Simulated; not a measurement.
# Ge3, LDA: a self-consistent calculation at fixed positions

Program: an electronic-structure code (development build), plane waves with its own PAW datasets. The cell is a known structure type with other elements put in, then strained and with its atoms displaced. It was generated, and needn't be a real material.

## Input

Lengths are in Å, energies in eV and positions fractional. Keys for the starting density, mixing and convergence are left out.

```yaml
crystal:
  lattice:
    - [1.725675, 3.080835, 0.04764]
    - [-1.75568, 3.098164, 0.014761]
    - [0.043733, 0.047921, 4.797557]
  atoms:
    - { symbol: Ge, position: [0.291829, 0.716927, 0.157778] }
    - { symbol: Ge, position: [0.99657, 0.259431, 0.847414] }
    - { symbol: Ge, position: [0.728521, 0.996953, 0.516918] }
kpoints:
  mp_grid: { grid: [6, 6, 4], shift: [0.0, 0.0, 0.5] }
magnetization:
  spin_polarized: false
scf:
  occupations: { method: fermi_dirac }
  lower_state_search: "off"
hamiltonian:
  pseudopotentials: { kind: paw }
  xc: lda
basis:
  ecutwfc: 420
```

## Result

- Free energy: -12645.7271 eV per cell, -4215.2424 eV per atom (its zero depends on the PAW datasets)
- Energy extrapolated to zero smearing: -12645.7031 eV per cell
- Valence electrons: 42
- k-points at the start of the run: 72
- Spin: not polarised

Electrons near each atom are the smooth valence density's integral over a sphere (radii in Å: Ge 1.40). The spheres may overlap, only waves up to 11 Å⁻¹ are summed, and the values aren't ionic charges.

| Atom | Electrons |
|---|---|
| Ge 1 | 13.21 |
| Ge 2 | 13.32 |
| Ge 3 | 13.09 |

Long-wave Fourier components of the smooth valence density, as its integral over the cell times exp(-iG·r), in electrons:

| h k l | d, Å | Re | Im |
|---|---|---|---|
| 0 0 1 | 4.796 | 1.53 | 1.05 |
| 1 1 0 | 3.089 | 7.96 | -0.67 |
| 0 1 0 | 3.046 | 7.17 | -0.02 |
| 1 0 0 | 3.019 | 5.90 | 0.45 |
| 1 1 1 | 2.621 | 12.0 | -22.0 |
| 1 0 1 | 2.586 | -3.23 | -4.24 |
| 0 1 -1 | 2.579 | -24.4 | -2.54 |
| 1 1 -1 | 2.573 | 0.09 | -6.21 |
| 0 1 1 | 2.564 | 4.35 | 1.52 |
| 1 0 -1 | 2.526 | 13.0 | -21.9 |
| 0 0 2 | 2.398 | 1.99 | -1.55 |
| 1 1 2 | 1.913 | 3.89 | 2.76 |
| 1 0 2 | 1.902 | -7.41 | 17.8 |
| 0 1 -2 | 1.890 | -5.16 | 0.33 |

This state isn't known to be the ground state.
